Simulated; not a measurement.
# Cs2Cl6Ni2, PBE: a self-consistent calculation at fixed positions

Program: an electronic-structure code (development build), plane waves with its own PAW datasets. The cell is a crystal's, with a point defect. It was generated, and needn't be a real material.

## Input

Lengths are in Å, energies in eV and positions fractional. Keys for the starting density, mixing and convergence are left out.

```yaml
crystal:
  lattice:
    - [7.334167, 0.009474, -0.03275]
    - [-3.658879, 6.170246, -0.03572]
    - [-0.027147, -0.049861, 5.910813]
  atoms:
    - { symbol: Cs, position: [0.291767, 0.641378, 0.766484] }
    - { symbol: Cs, position: [0.693134, 0.342868, 0.299805] }
    - { symbol: Cl, position: [0.004952, 0.984497, 0.020862] }
    - { symbol: Ni, position: [0.009055, 0.008664, 0.482275] }
    - { symbol: Cl, position: [0.126878, 0.275217, 0.261116] }
    - { symbol: Cl, position: [0.832261, 0.119434, 0.69732] }
    - { symbol: Cl, position: [0.672524, 0.796869, 0.280182] }
    - { symbol: Cl, position: [0.81361, 0.683202, 0.75681] }
    - { symbol: Cl, position: [0.122682, 0.828139, 0.255311] }
    - { symbol: Ni, position: [0.351409, 0.185321, 0.766171] }
kpoints:
  mp_grid: { grid: [3, 3, 3], shift: [0.0, 0.5, 0.0] }
magnetization:
  spin_polarized: false
scf:
  occupations: { method: fermi_dirac }
  lower_state_search: "off"
hamiltonian:
  pseudopotentials: { kind: paw }
  xc: pbe
basis:
  ecutwfc: 420
```

## Result

- Free energy: -29499.4988 eV per cell, -2949.9499 eV per atom (its zero depends on the PAW datasets)
- Energy extrapolated to zero smearing: -29499.2634 eV per cell
- Valence electrons: 96
- k-points at the start of the run: 14
- Spin: not polarised

Electrons near each atom are the smooth valence density's integral over a sphere (radii in Å: Cs 1.40, Cl 1.28, Ni 1.38). The spheres may overlap, only waves up to 11 Å⁻¹ are summed, and the values aren't ionic charges.

| Atom | Electrons |
|---|---|
| Cs 1 | 6.69 |
| Cs 2 | 6.69 |
| Cl 3 | 6.26 |
| Ni 4 | 17.76 |
| Cl 5 | 6.32 |
| Cl 6 | 6.24 |
| Cl 7 | 6.24 |
| Cl 8 | 6.16 |
| Cl 9 | 6.30 |
| Ni 10 | 16.97 |

Long-wave Fourier components of the smooth valence density, as its integral over the cell times exp(-iG·r), in electrons:

| h k l | d, Å | Re | Im |
|---|---|---|---|
| 1 0 0 | 6.313 | 19.5 | -6.99 |
| 1 -1 0 | 6.299 | 32.0 | -10.3 |
| 0 1 0 | 6.174 | 26.7 | -9.43 |
| 0 0 1 | 5.910 | -13.8 | 8.06 |
| 1 0 -1 | 4.350 | -21.9 | 7.21 |
| 1 -1 1 | 4.312 | -2.44 | -0.28 |
| 1 -1 -1 | 4.308 | -16.4 | -5.29 |
| 0 1 -1 | 4.306 | -20.1 | 0.51 |
| 1 0 1 | 4.279 | -1.40 | -15.5 |
| 0 1 1 | 4.234 | -1.71 | 3.85 |
| 2 -1 0 | 3.667 | 8.08 | 2.74 |
| 1 1 0 | 3.593 | 8.04 | 1.66 |
| 1 -2 0 | 3.586 | 29.2 | 1.25 |
| 2 0 0 | 3.156 | 1.11 | 6.24 |

This state isn't known to be the ground state.
